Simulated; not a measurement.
# CsCd4As3, a composed functional: a self-consistent calculation at fixed positions

Program: an electronic-structure code (development build), plane waves with its own PAW datasets. The cell is a known structure type with other elements put in, then strained and with its atoms displaced. It was generated, and needn't be a real material.

## Input

Lengths are in Å, energies in eV and positions fractional. Keys for the starting density, mixing and convergence are left out.

```yaml
crystal:
  lattice:
    - [4.470248, 0.00226, -0.004007]
    - [-2.233167, 3.904895, 0.00389]
    - [-2.245498, 1.306874, 12.32729]
  atoms:
    - { symbol: Cs, position: [0.544205, 0.517656, 0.490192] }
    - { symbol: Cd, position: [0.07687, 0.895031, 0.264585] }
    - { symbol: Cd, position: [0.907208, 0.037793, 0.752482] }
    - { symbol: Cd, position: [0.372597, 0.754522, 0.920112] }
    - { symbol: Cd, position: [0.718928, 0.337631, 0.100205] }
    - { symbol: As, position: [0.238956, 0.782359, 0.690273] }
    - { symbol: As, position: [0.767079, 0.236075, 0.30149] }
    - { symbol: As, position: [0.033345, 0.998175, 0.020476] }
kpoints:
  mp_grid: { grid: [5, 5, 2], shift: [0.5, 0.0, 0.0] }
magnetization:
  spin_polarized: false
scf:
  occupations: { method: fermi_dirac }
  lower_state_search: "off"
hamiltonian:
  pseudopotentials: { kind: paw }
  xc: { exchange: r2scan, correlation: pbe }
basis:
  ecutwfc: 500
```

## Result

- Free energy: -53351.3002 eV per cell, -6668.9125 eV per atom (its zero depends on the PAW datasets)
- Energy extrapolated to zero smearing: -53351.2989 eV per cell
- Valence electrons: 134
- k-points at the start of the run: 26
- Spin: not polarised

Electrons near each atom are the smooth valence density's integral over a sphere (radii in Å: Cs 1.40, Cd 1.40, As 1.40). The spheres may overlap, only waves up to 11 Å⁻¹ are summed, and the values aren't ionic charges.

| Atom | Electrons |
|---|---|
| Cs 1 | 6.73 |
| Cd 2 | 18.78 |
| Cd 3 | 18.72 |
| Cd 4 | 18.62 |
| Cd 5 | 18.79 |
| As 6 | 14.10 |
| As 7 | 14.30 |
| As 8 | 14.14 |

Long-wave Fourier components of the smooth valence density, as its integral over the cell times exp(-iG·r), in electrons:

| h k l | d, Å | Re | Im |
|---|---|---|---|
| 0 0 1 | 12.325 | 27.4 | -4.63 |
| 0 0 2 | 6.162 | -21.6 | -1.82 |
| 0 0 3 | 4.108 | 26.9 | -3.63 |
| 0 1 0 | 3.884 | 30.2 | 8.52 |
| 1 0 0 | 3.860 | 22.0 | 4.20 |
| 1 -1 -1 | 3.858 | 26.8 | -3.26 |
| 0 1 1 | 3.822 | -15.9 | 8.94 |
| 1 0 -1 | 3.800 | -18.1 | 6.02 |
| 1 -1 0 | 3.794 | -12.7 | -6.93 |
| 0 1 -1 | 3.597 | 30.2 | -6.39 |
| 1 -1 -2 | 3.579 | 25.8 | 1.16 |
| 1 0 1 | 3.578 | 21.2 | -5.27 |
| 0 1 2 | 3.455 | -35.0 | 6.09 |
| 1 0 -2 | 3.438 | -34.6 | 1.63 |

This state isn't known to be the ground state.
